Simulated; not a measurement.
# Ir2LiO6Bi3, a composed functional: a self-consistent calculation at fixed positions

Program: an electronic-structure code (development build), plane waves with its own PAW datasets. The cell is a known structure type with other elements put in, at an estimated volume. It was generated, and needn't be a real material.

## Input

Lengths are in Å, energies in eV and positions fractional. Keys for the starting density, mixing and convergence are left out.

```yaml
crystal:
  lattice:
    - [2.83377029, 4.90462454, 0.0]
    - [2.83377029, -4.90462454, 0.0]
    - [1.92919609, 0.0, -6.69921512]
  atoms:
    - { symbol: Ir, position: [0.3339, 0.6661, 0.0] }
    - { symbol: Ir, position: [0.6661, 0.3339, 0.0] }
    - { symbol: Li, position: [0.0, 0.0, 0.0] }
    - { symbol: O, position: [0.405, 0.405, 0.81] }
    - { symbol: O, position: [0.595, 0.595, 0.19] }
    - { symbol: O, position: [0.727, 0.063, 0.834] }
    - { symbol: O, position: [0.937, 0.273, 0.166] }
    - { symbol: O, position: [0.273, 0.937, 0.166] }
    - { symbol: O, position: [0.063, 0.727, 0.834] }
    - { symbol: Bi, position: [0.832, 0.168, 0.5] }
    - { symbol: Bi, position: [0.168, 0.832, 0.5] }
    - { symbol: Bi, position: [0.5, 0.5, 0.5] }
kpoints:
  mp_grid: { grid: [4, 4, 3], shift: [0.0, 0.0, 0.5] }
magnetization:
  spin_polarized: false
scf:
  occupations: { method: fermi_dirac, width: 0.1474 }
  lower_state_search: "off"
hamiltonian:
  pseudopotentials: { kind: paw }
  xc: { exchange: rpbe, correlation: pbe }
basis:
  ecutwfc: 420
```

## Result

- Free energy: -64746.2538 eV per cell, -5395.5212 eV per atom (its zero depends on the PAW datasets)
- Energy extrapolated to zero smearing: -64746.0780 eV per cell
- Valence electrons: 118
- k-points at the start of the run: 17
- Spin: not polarised

Electrons near each atom are the smooth valence density's integral over a sphere (radii in Å: Ir 1.40, Li 1.40, O 0.95, Bi 1.40). The spheres may overlap, only waves up to 11 Å⁻¹ are summed, and the values aren't ionic charges.

| Atom | Electrons |
|---|---|
| Ir 1 | 15.63 |
| Ir 2 | 15.63 |
| Li 3 | 2.87 |
| O 4 | 5.62 |
| O 5 | 5.62 |
| O 6 | 5.58 |
| O 7 | 5.58 |
| O 8 | 5.58 |
| O 9 | 5.58 |
| Bi 10 | 12.82 |
| Bi 11 | 12.82 |
| Bi 12 | 12.98 |

Long-wave Fourier components of the smooth valence density, as its integral over the cell times exp(-iG·r), in electrons:

| h k l | d, Å | Re | Im |
|---|---|---|---|
| 0 0 1 | 6.699 | 9.92 | 0.00 |
| 1 -1 0 | 4.905 | -11.7 | 0.00 |
| 0 1 0 | 4.761 | -11.8 | 0.00 |
| 1 0 0 | 4.761 | -11.8 | 0.00 |
| 0 1 1 | 4.419 | -9.62 | 0.00 |
| 1 0 1 | 4.419 | -9.62 | 0.00 |
| 1 -1 1 | 3.957 | -11.0 | 0.00 |
| 1 -1 -1 | 3.957 | -11.0 | 0.00 |
| 0 1 -1 | 3.502 | -8.24 | 0.00 |
| 1 0 -1 | 3.502 | -8.24 | 0.00 |
| 0 0 2 | 3.350 | 33.8 | 0.00 |
| 0 1 2 | 3.118 | -7.67 | 0.00 |
| 1 0 2 | 3.118 | -7.67 | 0.00 |
| 1 1 1 | 2.808 | -19.8 | 0.00 |

This state isn't known to be the ground state.
